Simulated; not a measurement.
# Na4Cd2Ga2, HSE06: a self-consistent calculation at fixed positions

Program: an electronic-structure code (development build), plane waves with its own PAW datasets. The cell is a known structure type with other elements put in, then strained and with its atoms displaced. It was generated, and needn't be a real material.

## Input

Lengths are in Å, energies in eV and positions fractional. Keys for the starting density, mixing and convergence are left out.

```yaml
crystal:
  lattice:
    - [4.747189, -0.00129, -0.120736]
    - [-2.374712, 4.254026, 0.068747]
    - [-0.244641, 0.019604, 9.735594]
  atoms:
    - { symbol: Na, position: [0.332638, 0.662683, 0.406939] }
    - { symbol: Na, position: [0.680581, 0.352775, 0.932561] }
    - { symbol: Na, position: [0.323445, 0.681241, 0.089567] }
    - { symbol: Na, position: [0.654486, 0.342622, 0.576198] }
    - { symbol: Cd, position: [0.013108, 0.008375, 0.242648] }
    - { symbol: Cd, position: [0.997149, 0.001381, 0.741961] }
    - { symbol: Ga, position: [0.351474, 0.690191, 0.757564] }
    - { symbol: Ga, position: [0.668665, 0.325255, 0.24426] }
kpoints:
  mp_grid: { grid: [3, 3, 1], shift: [0, 0, 0] }
magnetization:
  spin_polarized: false
scf:
  occupations: { method: fermi_dirac }
hamiltonian:
  pseudopotentials: { kind: paw }
  xc: hse06
basis:
  ecutwfc: 420
```

## Result

The hybrid ran on the mesh above. Its free energy and density were then corrected to a 4×4×2 mesh, by adding the change that a PBE run showed between the two meshes.

- Free energy: -30029.8051 eV per cell, -3753.7256 eV per atom (its zero depends on the PAW datasets)
- Valence electrons: 102
- k-points at the start of the run: 5
- Spin: not polarised

Electrons near each atom are the smooth valence density's integral over a sphere (radii in Å: Na 1.40, Cd 1.40, Ga 1.40). The spheres may overlap, only waves up to 11 Å⁻¹ are summed, and the values aren't ionic charges.

| Atom | Electrons |
|---|---|
| Na 1 | 8.30 |
| Na 2 | 8.29 |
| Na 3 | 8.33 |
| Na 4 | 8.29 |
| Cd 5 | 18.77 |
| Cd 6 | 18.75 |
| Ga 7 | 11.86 |
| Ga 8 | 11.91 |

Long-wave Fourier components of the smooth valence density, as its integral over the cell times exp(-iG·r), in electrons:

| h k l | d, Å | Re | Im |
|---|---|---|---|
| 0 0 1 | 9.726 | 1.27 | -1.86 |
| 0 0 2 | 4.863 | -40.1 | -3.41 |
| 0 1 0 | 4.253 | 7.90 | 0.36 |
| 1 -1 0 | 4.143 | 6.00 | -1.04 |
| 1 0 0 | 4.142 | 6.15 | -0.51 |
| 0 1 1 | 3.903 | -7.51 | 1.61 |
| 0 1 -1 | 3.891 | 6.94 | -0.41 |
| 1 -1 -1 | 3.877 | 3.72 | -2.29 |
| 1 0 -1 | 3.870 | -2.63 | 0.77 |
| 1 0 1 | 3.754 | 3.68 | -0.18 |
| 1 -1 1 | 3.750 | -7.81 | 1.61 |
| 0 0 3 | 3.242 | -0.63 | -0.13 |
| 1 -1 -2 | 3.228 | -21.9 | -0.80 |
| 1 0 -2 | 3.221 | -25.7 | 4.93 |

This state isn't known to be the ground state.
